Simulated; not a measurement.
# Ag6Sn2, a composed functional: a self-consistent calculation at fixed positions

Program: an electronic-structure code (development build), plane waves with its own PAW datasets. The cell matches entry 9011118 of the Crystallography Open Database, at 1.038 times its volume per atom.

## Input

Lengths are in Å, energies in eV and positions fractional. Keys for the starting density, mixing and convergence are left out.

```yaml
crystal:
  lattice:
    - [6.041721, 0.0, 0.0]
    - [0.0, 4.839248, 0.0]
    - [0.0, 0.0, 5.24834]
  atoms:
    - { symbol: Ag, position: [0.0, 0.25, 0.6631] }
    - { symbol: Ag, position: [0.5, 0.25, 0.6631] }
    - { symbol: Ag, position: [0.5, 0.75, 0.3369] }
    - { symbol: Ag, position: [0.0, 0.75, 0.3369] }
    - { symbol: Ag, position: [0.25, 0.75, 0.8277] }
    - { symbol: Ag, position: [0.75, 0.25, 0.1723] }
    - { symbol: Sn, position: [0.25, 0.25, 0.1687] }
    - { symbol: Sn, position: [0.75, 0.75, 0.8313] }
kpoints:
  mp_grid: { grid: [3, 4, 4], shift: [0.5, 0.5, 0.0] }
magnetization:
  spin_polarized: false
scf:
  occupations: { method: fermi_dirac }
  lower_state_search: "off"
hamiltonian:
  pseudopotentials: { kind: paw }
  xc: { exchange: r2scan, correlation: pbe }
basis:
  ecutwfc: 500
```

## Result

- Free energy: -57698.0683 eV per cell, -7212.2585 eV per atom (its zero depends on the PAW datasets)
- Energy extrapolated to zero smearing: -57698.0406 eV per cell
- Valence electrons: 142
- k-points at the start of the run: 12
- Spin: not polarised

Electrons near each atom are the smooth valence density's integral over a sphere (radii in Å: Ag 1.40, Sn 1.40). The spheres may overlap, only waves up to 11 Å⁻¹ are summed, and the values aren't ionic charges.

| Atom | Electrons |
|---|---|
| Ag 1 | 18.07 |
| Ag 2 | 18.07 |
| Ag 3 | 18.07 |
| Ag 4 | 18.07 |
| Ag 5 | 18.07 |
| Ag 6 | 18.07 |
| Sn 7 | 12.20 |
| Sn 8 | 12.20 |

Long-wave Fourier components of the smooth valence density, as its integral over the cell times exp(-iG·r), in electrons:

| h k l | d, Å | Re | Im |
|---|---|---|---|
| 0 0 1 | 5.248 | -7.60 | 0.00 |
| 1 0 1 | 3.962 | 8.92 | 0.00 |
| 1 0 -1 | 3.962 | -8.92 | 0.00 |
| 1 1 0 | 3.777 | 9.76 | 0.00 |
| 1 -1 0 | 3.777 | -9.76 | 0.00 |
| 0 1 1 | 3.558 | 7.08 | 0.00 |
| 0 1 -1 | 3.558 | -7.08 | 0.00 |
| 1 1 1 | 3.066 | 3.94 | 0.00 |
| 1 1 -1 | 3.066 | 3.94 | 0.00 |
| 1 -1 1 | 3.066 | -3.94 | 0.00 |
| 1 -1 -1 | 3.066 | -3.94 | 0.00 |
| 2 0 0 | 3.021 | 9.06 | 0.00 |
| 0 0 2 | 2.624 | -41.1 | 0.00 |
| 2 0 1 | 2.618 | -41.1 | 0.00 |

This state isn't known to be the ground state.
